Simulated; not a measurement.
# Dy2As4Cu2, PBE: a self-consistent calculation at fixed positions

Program: an electronic-structure code (development build), plane waves with its own PAW datasets. The cell matches entry 8100826 of the Crystallography Open Database, at 0.981 times its volume per atom.

## Input

Lengths are in Å, energies in eV and positions fractional. Keys for the starting density, mixing and convergence are left out.

```yaml
crystal:
  lattice:
    - [3.85932143, 0.0, 0.0]
    - [0.0, 3.85932143, 0.0]
    - [0.0, 0.0, 9.78443309]
  atoms:
    - { symbol: Dy, position: [0.25, 0.25, 0.23753] }
    - { symbol: Dy, position: [0.75, 0.75, 0.76247] }
    - { symbol: As, position: [0.75, 0.25, 0.0] }
    - { symbol: As, position: [0.25, 0.75, 0.0] }
    - { symbol: As, position: [0.75, 0.75, 0.33898] }
    - { symbol: As, position: [0.25, 0.25, 0.66102] }
    - { symbol: Cu, position: [0.75, 0.25, 0.5] }
    - { symbol: Cu, position: [0.25, 0.75, 0.5] }
kpoints:
  mp_grid: { grid: [5, 5, 2], shift: [0.0, 0.0, 0.5] }
magnetization:
  spin_polarized: true
scf:
  occupations: { method: fermi_dirac }
hamiltonian:
  pseudopotentials: { kind: paw }
  xc: pbe
basis:
  ecutwfc: 420
```

## Result

- Free energy: -53891.8807 eV per cell, -6736.4851 eV per atom (its zero depends on the PAW datasets)
- Energy extrapolated to zero smearing: -53891.7065 eV per cell
- Valence electrons: 138
- k-points at the start of the run: 25 (the crystal's symmetry wasn't imposed)
- Spin: collinear
- Total spin moment of the cell: about 0.0 μB

Electrons near each atom are the smooth valence density's integral over a sphere (radii in Å: Dy 1.40, As 1.40, Cu 1.40). The spheres may overlap, only waves up to 11 Å⁻¹ are summed, and the values aren't ionic charges. The spin moments are the program's own, from other spheres that don't overlap.

| Atom | Electrons | Spin moment, μB |
|---|---|---|
| Dy 1 | 17.87 | -4.73 |
| Dy 2 | 17.87 | 4.73 |
| As 3 | 14.09 | 0.00 |
| As 4 | 14.09 | 0.00 |
| As 5 | 14.35 | 0.00 |
| As 6 | 14.35 | 0.00 |
| Cu 7 | 18.76 | 0.00 |
| Cu 8 | 18.76 | 0.00 |

Long-wave Fourier components of the smooth valence density, as its integral over the cell times exp(-iG·r), in electrons:

| h k l | d, Å | Re | Im |
|---|---|---|---|
| 0 0 1 | 9.784 | -20.5 | 0.00 |
| 0 0 2 | 4.892 | 16.0 | 0.00 |
| 0 1 1 | 3.590 | -9.10 | 0.00 |
| 0 1 -1 | 3.590 | 9.09 | 0.00 |
| 1 0 1 | 3.590 | -9.09 | 0.00 |
| 1 0 -1 | 3.590 | 9.10 | 0.00 |
| 0 0 3 | 3.261 | 5.76 | 0.00 |
| 0 1 2 | 3.030 | -22.2 | 0.00 |
| 0 1 -2 | 3.030 | 22.2 | 0.00 |
| 1 0 2 | 3.030 | -22.2 | 0.00 |
| 1 0 -2 | 3.030 | 22.2 | 0.00 |
| 1 1 0 | 2.729 | 4.50 | 0.00 |
| 1 -1 0 | 2.729 | -4.49 | 0.00 |
| 1 1 1 | 2.629 | -1.00 | 0.00 |

This state isn't known to be the ground state. An open f shell has many self-consistent states, and a run often ends in a higher one.
